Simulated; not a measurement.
# Mg2Br4, PBE: a self-consistent calculation at fixed positions

Program: an electronic-structure code (development build), plane waves with its own PAW datasets. The cell is strained, with displaced atoms. It was generated, and needn't be a real material.

## Input

Lengths are in Å, energies in eV and positions fractional. Keys for the starting density, mixing and convergence are left out.

```yaml
crystal:
  lattice:
    - [5.649387, 3.370303, 0.109268]
    - [-1.834574, 3.286204, 0.044423]
    - [3.795252, 0.157087, 6.30543]
  atoms:
    - { symbol: Mg, position: [0.002504, 0.929974, 0.977338] }
    - { symbol: Mg, position: [0.468807, 0.536821, 0.014586] }
    - { symbol: Br, position: [0.025857, 0.61479, 0.254133] }
    - { symbol: Br, position: [0.530204, 0.063646, 0.246847] }
    - { symbol: Br, position: [0.53229, 0.817343, 0.697942] }
    - { symbol: Br, position: [0.956115, 0.423006, 0.750942] }
kpoints:
  mp_grid: { grid: [3, 5, 3], shift: [0.5, 0.0, 0.0] }
magnetization:
  spin_polarized: false
scf:
  occupations: { method: fermi_dirac, width: 0.1303 }
  lower_state_search: "off"
hamiltonian:
  pseudopotentials: { kind: paw }
  xc: pbe
basis:
  ecutwfc: 420
```

## Result

- Free energy: -14988.3429 eV per cell, -2498.0571 eV per atom (its zero depends on the PAW datasets)
- Energy extrapolated to zero smearing: -14988.3429 eV per cell
- Valence electrons: 48
- k-points at the start of the run: 23
- Spin: not polarised

Electrons near each atom are the smooth valence density's integral over a sphere (radii in Å: Mg 1.40, Br 1.40). The spheres may overlap, only waves up to 11 Å⁻¹ are summed, and the values aren't ionic charges.

| Atom | Electrons |
|---|---|
| Mg 1 | 8.91 |
| Mg 2 | 8.92 |
| Br 3 | 6.13 |
| Br 4 | 6.14 |
| Br 5 | 6.09 |
| Br 6 | 6.16 |

Long-wave Fourier components of the smooth valence density, as its integral over the cell times exp(-iG·r), in electrons:

| h k l | d, Å | Re | Im |
|---|---|---|---|
| 0 0 1 | 6.269 | 15.7 | 0.20 |
| 1 0 1 | 5.901 | -0.92 | 0.08 |
| 1 0 0 | 5.745 | 0.02 | 0.93 |
| 0 1 0 | 3.626 | -1.71 | 7.81 |
| 0 1 -1 | 3.580 | -0.18 | 4.70 |
| 1 0 2 | 3.580 | -0.48 | 2.86 |
| 1 0 -1 | 3.476 | 2.83 | -3.49 |
| 1 1 0 | 3.305 | 4.54 | 2.20 |
| 2 0 1 | 3.287 | 10.4 | 2.94 |
| 1 -1 1 | 3.226 | 7.84 | 1.27 |
| 0 0 2 | 3.135 | 2.05 | -1.17 |
| 1 1 1 | 2.969 | 21.1 | 4.07 |
| 2 0 2 | 2.951 | 3.21 | 3.08 |
| 1 1 -1 | 2.881 | 6.47 | 2.53 |

This state isn't known to be the ground state.
